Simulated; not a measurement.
# O8Na4Sm4, r2SCAN: a self-consistent calculation at fixed positions

Program: an electronic-structure code (development build), plane waves with its own PAW datasets. The cell is a known structure type with other elements put in, at an estimated volume. It was generated, and needn't be a real material.

## Input

Lengths are in Å, energies in eV and positions fractional. Keys for the starting density, mixing and convergence are left out.

```yaml
crystal:
  lattice:
    - [-0.067545, 6.760687, 3.397304]
    - [5.050598, 0.0, 3.397304]
    - [5.185689, 0.0, -3.397304]
  atoms:
    - { symbol: O, position: [0.125, 0.1775, 0.0525] }
    - { symbol: O, position: [0.125, 0.6975, 0.5725] }
    - { symbol: O, position: [0.875, 0.8225, 0.9475] }
    - { symbol: O, position: [0.875, 0.3025, 0.4275] }
    - { symbol: O, position: [0.624, 0.938, 0.262] }
    - { symbol: O, position: [0.624, 0.438, 0.862] }
    - { symbol: O, position: [0.376, 0.062, 0.738] }
    - { symbol: O, position: [0.376, 0.562, 0.138] }
    - { symbol: Na, position: [0.124, 0.438, 0.312] }
    - { symbol: Na, position: [0.876, 0.562, 0.688] }
    - { symbol: Na, position: [0.624, 0.188, 0.562] }
    - { symbol: Na, position: [0.376, 0.812, 0.438] }
    - { symbol: Sm, position: [0.624, 0.688, 0.062] }
    - { symbol: Sm, position: [0.376, 0.312, 0.938] }
    - { symbol: Sm, position: [0.108, 0.946, 0.804] }
    - { symbol: Sm, position: [0.892, 0.054, 0.196] }
kpoints:
  mp_grid: { grid: [3, 4, 4], shift: [0.0, 0.5, 0.5] }
magnetization:
  spin_polarized: false
scf:
  occupations: { method: fermi_dirac }
  lower_state_search: standard
hamiltonian:
  pseudopotentials: { kind: paw }
  xc: r2scan
basis:
  ecutwfc: 500
```

## Result

- Free energy: -43539.6060 eV per cell, -2721.2254 eV per atom (its zero depends on the PAW datasets)
- Energy extrapolated to zero smearing: -43539.1017 eV per cell
- Valence electrons: 148
- k-points at the start of the run: 24
- Spin: not polarised

Electrons near each atom are the smooth valence density's integral over a sphere (radii in Å: O 0.95, Na 1.40, Sm 1.40). The spheres may overlap, only waves up to 11 Å⁻¹ are summed, and the values aren't ionic charges.

| Atom | Electrons |
|---|---|
| O 1 | 5.68 |
| O 2 | 5.68 |
| O 3 | 5.68 |
| O 4 | 5.68 |
| O 5 | 5.69 |
| O 6 | 5.69 |
| O 7 | 5.69 |
| O 8 | 5.69 |
| Na 9 | 8.37 |
| Na 10 | 8.37 |
| Na 11 | 8.34 |
| Na 12 | 8.34 |
| Sm 13 | 13.83 |
| Sm 14 | 13.83 |
| Sm 15 | 13.77 |
| Sm 16 | 13.77 |

Long-wave Fourier components of the smooth valence density, as the integral over the cell of the density times exp(-iG·r), in electrons:

| h k l | d, Å | Re | Im |
|---|---|---|---|
| 1 0 0 | 6.761 | 1.77 | 0.00 |
| 0 0 1 | 5.263 | 18.0 | 0.00 |
| 1 0 -1 | 5.263 | -18.0 | 0.00 |
| 0 1 0 | 5.181 | 6.75 | 0.00 |
| 1 1 0 | 5.181 | 6.75 | 0.00 |
| 1 1 1 | 4.080 | -2.38 | 0.00 |
| 1 -1 -1 | 4.080 | 2.38 | 0.00 |
| 1 0 1 | 3.539 | 0.36 | 0.00 |
| 2 0 -1 | 3.539 | -0.36 | 0.00 |
| 1 -1 0 | 3.514 | 10.6 | 0.00 |
| 2 1 0 | 3.514 | 10.6 | 0.00 |
| 2 0 0 | 3.380 | 4.93 | 0.00 |
| 0 1 -1 | 3.036 | -0.56 | 0.00 |
| 2 1 -1 | 3.036 | 0.56 | 0.00 |

This state isn't known to be the ground state. Spin polarisation was switched off, and a magnetic state may lie much lower.
